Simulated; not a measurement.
# Sb2Cd2Br2Se4, PBEsol: a self-consistent calculation at fixed positions

Program: an electronic-structure code (development build), plane waves with its own PAW datasets. The cell is a known structure type with other elements put in, at an estimated volume. It was generated, and needn't be a real material.

## Input

Lengths are in Å, energies in eV and positions fractional. Keys for the starting density, mixing and convergence are left out.

```yaml
crystal:
  lattice:
    - [0.0, 4.070026, 0.0]
    - [6.697786, -2.035013, 0.0]
    - [0.193769, 0.0, -10.000803]
  atoms:
    - { symbol: Sb, position: [0.28673, 0.57346, 0.31185] }
    - { symbol: Sb, position: [0.71327, 0.42654, 0.68815] }
    - { symbol: Cd, position: [0.0, 0.0, 0.0] }
    - { symbol: Cd, position: [0.0, 0.0, 0.5] }
    - { symbol: Br, position: [0.36487, 0.72974, 0.92411] }
    - { symbol: Br, position: [0.63513, 0.27026, 0.07589] }
    - { symbol: Se, position: [0.35424, 0.70848, 0.54971] }
    - { symbol: Se, position: [0.64576, 0.29152, 0.45029] }
    - { symbol: Se, position: [0.91539, 0.83078, 0.25877] }
    - { symbol: Se, position: [0.08461, 0.16922, 0.74123] }
kpoints:
  mp_grid: { grid: [5, 3, 2], shift: [0.0, 0.0, 0.5] }
magnetization:
  spin_polarized: false
scf:
  occupations: { method: cold, width: 0.0729 }
  lower_state_search: "off"
hamiltonian:
  pseudopotentials: { kind: paw }
  xc: pbesol
basis:
  ecutwfc: 420
```

## Result

- Free energy: -56358.8068 eV per cell, -5635.8807 eV per atom (its zero depends on the PAW datasets)
- Energy extrapolated to zero smearing: -56358.8068 eV per cell
- Valence electrons: 148
- k-points at the start of the run: 15
- Spin: not polarised

Electrons near each atom are the smooth valence density's integral over a sphere (radii in Å: Sb 1.40, Cd 1.40, Br 1.40, Se 1.40). The spheres may overlap, only waves up to 11 Å⁻¹ are summed, and the values aren't ionic charges.

| Atom | Electrons |
|---|---|
| Sb 1 | 12.96 |
| Sb 2 | 12.96 |
| Cd 3 | 18.56 |
| Cd 4 | 18.67 |
| Br 5 | 6.01 |
| Br 6 | 6.01 |
| Se 7 | 15.02 |
| Se 8 | 15.02 |
| Se 9 | 15.01 |
| Se 10 | 15.01 |

Long-wave Fourier components of the smooth valence density, as its integral over the cell times exp(-iG·r), in electrons:

| h k l | d, Å | Re | Im |
|---|---|---|---|
| 0 0 1 | 10.001 | -30.0 | 0.00 |
| 0 1 0 | 6.697 | 18.0 | 0.00 |
| 0 1 1 | 5.615 | 34.7 | 0.00 |
| 0 1 -1 | 5.515 | -8.09 | 0.00 |
| 0 0 2 | 5.000 | 18.0 | 0.00 |
| 0 1 2 | 4.044 | 25.1 | 0.00 |
| 0 1 -2 | 3.970 | 28.4 | 0.00 |
| 1 0 0 | 3.894 | 27.0 | 0.00 |
| 1 -1 0 | 3.894 | 27.0 | 0.00 |
| 1 0 1 | 3.636 | 12.7 | 0.00 |
| 1 -1 -1 | 3.636 | 12.7 | 0.00 |
| 1 0 -1 | 3.622 | 7.43 | 0.00 |
| 1 -1 1 | 3.622 | 7.43 | 0.00 |
| 0 2 0 | 3.348 | 1.17 | 0.00 |

This state isn't known to be the ground state.
